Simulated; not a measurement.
# Fe6Ge6Mg, r2SCAN: a self-consistent calculation at fixed positions

Program: an electronic-structure code (development build), plane waves with its own PAW datasets. The cell is strained, with displaced atoms. It was generated, and needn't be a real material.

## Input

Lengths are in Å, energies in eV and positions fractional. Keys for the starting density, mixing and convergence are left out.

```yaml
crystal:
  lattice:
    - [2.627765, 4.387981, -0.108825]
    - [-2.508515, 4.319132, -0.076436]
    - [-0.051425, -0.169823, 8.109459]
  atoms:
    - { symbol: Fe, position: [0.482654, 0.482082, 0.232303] }
    - { symbol: Fe, position: [0.506456, 0.939093, 0.28017] }
    - { symbol: Fe, position: [0.943942, 0.47784, 0.2524] }
    - { symbol: Fe, position: [0.04517, 0.456115, 0.802202] }
    - { symbol: Fe, position: [0.499022, 0.004564, 0.72182] }
    - { symbol: Fe, position: [0.583397, 0.490723, 0.712984] }
    - { symbol: Ge, position: [0.361677, 0.266022, 0.032459] }
    - { symbol: Ge, position: [0.649307, 0.720939, 0.978716] }
    - { symbol: Mg, position: [0.952123, 0.017442, 0.003879] }
    - { symbol: Ge, position: [0.002244, 0.97928, 0.341035] }
    - { symbol: Ge, position: [0.951395, 0.981369, 0.646988] }
    - { symbol: Ge, position: [0.335271, 0.297029, 0.511495] }
    - { symbol: Ge, position: [0.674936, 0.741681, 0.489201] }
kpoints:
  mp_grid: { grid: [4, 4, 3], shift: [0.5, 0.0, 0.5] }
magnetization:
  spin_polarized: false
scf:
  occupations: { method: cold, width: 0.205 }
  lower_state_search: "off"
hamiltonian:
  pseudopotentials: { kind: paw }
  xc: r2scan
basis:
  ecutwfc: 500
```

## Result

- Free energy: -54650.6964 eV per cell, -4203.8997 eV per atom (its zero depends on the PAW datasets)
- Energy extrapolated to zero smearing: -54650.7121 eV per cell
- Valence electrons: 190
- k-points at the start of the run: 24
- Spin: not polarised

Electrons near each atom are the smooth valence density's integral over a sphere (radii in Å: Fe 1.40, Ge 1.40, Mg 1.40). The spheres may overlap, only waves up to 11 Å⁻¹ are summed, and the values aren't ionic charges.

| Atom | Electrons |
|---|---|
| Fe 1 | 16.04 |
| Fe 2 | 16.71 |
| Fe 3 | 16.02 |
| Fe 4 | 15.91 |
| Fe 5 | 16.44 |
| Fe 6 | 16.01 |
| Ge 7 | 13.52 |
| Ge 8 | 13.36 |
| Mg 9 | 8.95 |
| Ge 10 | 13.12 |
| Ge 11 | 13.22 |
| Ge 12 | 13.38 |
| Ge 13 | 14.10 |

Long-wave Fourier components of the smooth valence density, as the integral over the cell of the density times exp(-iG·r), in electrons:

| h k l | d, Å | Re | Im |
|---|---|---|---|
| 0 0 1 | 8.104 | -8.72 | -2.74 |
| 1 0 0 | 4.474 | -21.8 | 13.4 |
| 0 1 0 | 4.371 | -3.59 | -0.95 |
| 1 1 0 | 4.349 | -30.1 | -3.41 |
| 0 0 2 | 4.052 | -29.5 | -2.60 |
| 1 0 -1 | 3.971 | 5.69 | -3.32 |
| 1 1 -1 | 3.901 | 0.06 | 1.57 |
| 1 0 1 | 3.865 | -1.23 | -1.45 |
| 0 1 -1 | 3.865 | -14.9 | -6.15 |
| 0 1 1 | 3.829 | -6.91 | -3.52 |
| 1 1 1 | 3.767 | -6.01 | -5.59 |
| 1 0 -2 | 3.052 | 2.08 | -18.1 |
| 1 1 -2 | 3.029 | -16.0 | 26.6 |
| 0 1 -2 | 2.988 | 24.8 | 1.44 |

This state isn't known to be the ground state. Spin polarisation was switched off, and a magnetic state may lie much lower.
